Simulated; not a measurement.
# Ca8In4, r2SCAN: a self-consistent calculation at fixed positions

Program: an electronic-structure code (development build), plane waves with its own PAW datasets. The cell is strained, with displaced atoms. It was generated, and needn't be a real material.

## Input

Lengths are in Å, energies in eV and positions fractional. Keys for the starting density, mixing and convergence are left out.

```yaml
crystal:
  lattice:
    - [7.274405, -0.032228, -0.021424]
    - [-0.023794, 5.373038, -0.002165]
    - [-0.029419, -0.004026, 10.034785]
  atoms:
    - { symbol: Ca, position: [0.029876, 0.233731, 0.68491] }
    - { symbol: Ca, position: [0.494382, 0.711564, 0.224655] }
    - { symbol: Ca, position: [0.530625, 0.266017, 0.774422] }
    - { symbol: Ca, position: [0.943221, 0.782294, 0.274464] }
    - { symbol: In, position: [0.198846, 0.275928, 0.393237] }
    - { symbol: In, position: [0.324983, 0.734424, 0.878492] }
    - { symbol: In, position: [0.714502, 0.274845, 0.117206] }
    - { symbol: In, position: [0.767962, 0.766378, 0.617776] }
    - { symbol: Ca, position: [0.175493, 0.320009, 0.051941] }
    - { symbol: Ca, position: [0.328583, 0.740833, 0.56858] }
    - { symbol: Ca, position: [0.674652, 0.227004, 0.424426] }
    - { symbol: Ca, position: [0.856912, 0.747242, 0.90702] }
kpoints:
  mp_grid: { grid: [3, 4, 2], shift: [0.0, 0.0, 0.0] }
magnetization:
  spin_polarized: false
scf:
  occupations: { method: fermi_dirac }
  lower_state_search: "off"
hamiltonian:
  pseudopotentials: { kind: paw }
  xc: r2scan
basis:
  ecutwfc: 500
```

## Result

- Free energy: -37025.1257 eV per cell, -3085.4271 eV per atom (its zero depends on the PAW datasets)
- Energy extrapolated to zero smearing: -37024.9900 eV per cell
- Valence electrons: 132
- k-points at the start of the run: 14
- Spin: not polarised

Electrons near each atom are the smooth valence density's integral over a sphere (radii in Å: Ca 1.40, In 1.40). The spheres may overlap, only waves up to 11 Å⁻¹ are summed, and the values aren't ionic charges.

| Atom | Electrons |
|---|---|
| Ca 1 | 8.37 |
| Ca 2 | 8.38 |
| Ca 3 | 8.37 |
| Ca 4 | 8.35 |
| In 5 | 11.46 |
| In 6 | 11.49 |
| In 7 | 11.48 |
| In 8 | 11.52 |
| Ca 9 | 8.36 |
| Ca 10 | 8.40 |
| Ca 11 | 8.40 |
| Ca 12 | 8.38 |

Long-wave Fourier components of the smooth valence density, as its integral over the cell times exp(-iG·r), in electrons:

| h k l | d, Å | Re | Im |
|---|---|---|---|
| 0 0 1 | 10.035 | -3.11 | 2.03 |
| 1 0 0 | 7.274 | -2.20 | 3.44 |
| 1 0 -1 | 5.906 | -4.50 | 1.37 |
| 1 0 1 | 5.873 | 1.52 | -1.69 |
| 0 1 0 | 5.373 | -6.54 | 0.67 |
| 0 0 2 | 5.017 | -3.75 | -0.73 |
| 0 1 -1 | 4.738 | 5.35 | -0.87 |
| 0 1 1 | 4.735 | -17.4 | 4.40 |
| 1 -1 0 | 4.340 | 4.81 | 9.38 |
| 1 1 0 | 4.304 | 1.45 | 2.80 |
| 1 0 -2 | 4.141 | -12.9 | -5.07 |
| 1 0 2 | 4.119 | 18.5 | -7.55 |
| 1 -1 -1 | 3.988 | -7.67 | -3.68 |
| 1 -1 1 | 3.979 | -7.42 | -3.91 |

This state isn't known to be the ground state.
